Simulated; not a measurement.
# Cd4Ag2Au2, PBE0: a self-consistent calculation at fixed positions

Program: an electronic-structure code (development build), plane waves with its own PAW datasets. The cell is a crystal's, with a point defect. It was generated, and needn't be a real material.

## Input

Lengths are in Å, energies in eV and positions fractional. Keys for the starting density, mixing and convergence are left out.

```yaml
crystal:
  lattice:
    - [-3.383203, 6.80848, 3.416665]
    - [3.396088, 0.029743, 3.370065]
    - [3.386752, 3.386474, 0.03908]
  atoms:
    - { symbol: Cd, position: [0.022288, 0.96516, 0.026476] }
    - { symbol: Ag, position: [0.507941, 0.507314, 0.986253] }
    - { symbol: Cd, position: [0.077494, 0.32225, 0.318817] }
    - { symbol: Cd, position: [0.615995, 0.948779, 0.251722] }
    - { symbol: Cd, position: [0.345898, 0.125583, 0.788988] }
    - { symbol: Ag, position: [0.837935, 0.641576, 0.768129] }
    - { symbol: Au, position: [0.264531, 0.682592, 0.492878] }
    - { symbol: Au, position: [0.750402, 0.253444, 0.535951] }
kpoints:
  mp_grid: { grid: [1, 3, 3], shift: [0, 0, 0] }
magnetization:
  spin_polarized: false
scf:
  occupations: { method: fermi_dirac, width: 0.1265 }
hamiltonian:
  pseudopotentials: { kind: paw }
  xc: pbe0
basis:
  ecutwfc: 420
```

## Result

The hybrid ran on the mesh above. Its free energy and density were then corrected to a 3×5×5 mesh, by adding the change that a PBE run showed between the two meshes.

- Free energy: -74514.7952 eV per cell, -9314.3494 eV per atom (its zero depends on the PAW datasets)
- Valence electrons: 156
- k-points at the start of the run: 5
- Spin: not polarised

Electrons near each atom are the smooth valence density's integral over a sphere (radii in Å: Cd 1.40, Ag 1.40, Au 1.40). The spheres may overlap, only waves up to 11 Å⁻¹ are summed, and the values aren't ionic charges.

| Atom | Electrons |
|---|---|
| Cd 1 | 18.84 |
| Ag 2 | 18.11 |
| Cd 3 | 18.85 |
| Cd 4 | 18.79 |
| Cd 5 | 18.91 |
| Ag 6 | 18.12 |
| Au 7 | 17.89 |
| Au 8 | 17.90 |

Long-wave Fourier components of the smooth valence density, as the integral over the cell of the density times exp(-iG·r), in electrons:

| h k l | d, Å | Re | Im |
|---|---|---|---|
| 1 0 0 | 7.842 | 0.50 | 1.80 |
| 0 1 1 | 4.095 | 6.64 | -1.46 |
| 1 0 1 | 4.059 | -5.81 | -5.43 |
| 0 1 0 | 4.045 | 3.91 | -5.92 |
| 1 1 1 | 3.931 | 5.83 | -4.06 |
| 2 0 0 | 3.921 | -0.17 | -3.74 |
| 1 -1 0 | 3.885 | 3.40 | 1.00 |
| 0 0 1 | 3.871 | 0.89 | 1.33 |
| 1 -1 -1 | 3.388 | 0.02 | -32.9 |
| 2 0 1 | 3.388 | -3.78 | -21.6 |
| 1 1 0 | 3.362 | 0.36 | -3.41 |
| 2 1 1 | 3.127 | -14.3 | 6.99 |
| 2 -1 0 | 3.102 | 10.3 | -6.78 |
| 1 0 -1 | 3.081 | -4.22 | 4.95 |

This state isn't known to be the ground state.
